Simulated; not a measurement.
# O2NiCu, HSE06: a self-consistent calculation at fixed positions

Program: an electronic-structure code (development build), plane waves with its own PAW datasets. The cell is a known structure type with other elements put in, then strained and with its atoms displaced. It was generated, and needn't be a real material.

## Input

Lengths are in Å, energies in eV and positions fractional. Keys for the starting density, mixing and convergence are left out.

```yaml
crystal:
  lattice:
    - [-0.008544, 2.625285, 0.017249]
    - [2.884891, -1.321883, -0.020504]
    - [1.741539, -0.039819, -5.251488]
  atoms:
    - { symbol: O, position: [0.189823, 0.295578, 0.315573], spin: 0.0 }
    - { symbol: O, position: [0.939739, 0.772669, 0.656242], spin: 0.0 }
    - { symbol: Ni, position: [0.035443, 0.955421, 0.01136], spin: 2.0 }
    - { symbol: Cu, position: [0.507403, 0.001507, 0.500349], spin: 1.0 }
kpoints:
  mp_grid: { grid: [7, 7, 4], shift: [0, 0, 0] }
magnetization:
  spin_polarized: true
scf:
  occupations: { method: fermi_dirac }
hamiltonian:
  pseudopotentials: { kind: paw }
  xc: hse06
basis:
  ecutwfc: 420
```

## Result

- Free energy: -13589.8999 eV per cell, -3397.4750 eV per atom (its zero depends on the PAW datasets)
- Energy extrapolated to zero smearing: -13589.8968 eV per cell
- Valence electrons: 49
- k-points at the start of the run: 99
- Spin: collinear
- Total spin moment of the cell: about 1.0 μB

Electrons near each atom are the smooth valence density's integral over a sphere (radii in Å: O 0.95, Ni 1.38, Cu 1.40). The spheres may overlap, only waves up to 11 Å⁻¹ are summed, and the values aren't ionic charges. The spin moments are the program's own, from other spheres that don't overlap.

| Atom | Electrons | Spin moment, μB |
|---|---|---|
| O 1 | 5.87 | 0.02 |
| O 2 | 6.14 | 0.01 |
| Ni 3 | 17.20 | 0.98 |
| Cu 4 | 22.40 | -0.01 |

Long-wave Fourier components of the smooth valence density, as its integral over the cell times exp(-iG·r), in electrons:

| h k l | d, Å | Re | Im |
|---|---|---|---|
| 0 0 1 | 5.244 | -6.14 | -1.57 |
| 0 1 1 | 2.817 | -8.07 | 3.80 |
| 0 1 0 | 2.730 | 25.7 | 3.62 |
| 0 0 2 | 2.622 | 21.8 | -2.67 |
| 1 -1 0 | 2.368 | 2.42 | -6.22 |
| 1 0 0 | 2.364 | 3.67 | -4.06 |
| 0 1 2 | 2.291 | 30.3 | 1.20 |
| 1 -1 -1 | 2.291 | 16.3 | -3.35 |
| 1 0 1 | 2.265 | 16.9 | -1.79 |
| 0 1 -1 | 2.157 | 4.48 | 2.15 |
| 1 0 -1 | 2.060 | 23.9 | -3.07 |
| 1 -1 1 | 2.046 | 22.8 | -6.53 |
| 1 -1 -2 | 1.905 | 0.15 | -3.76 |
| 1 0 2 | 1.877 | -0.22 | -3.35 |

This state isn't known to be the ground state.
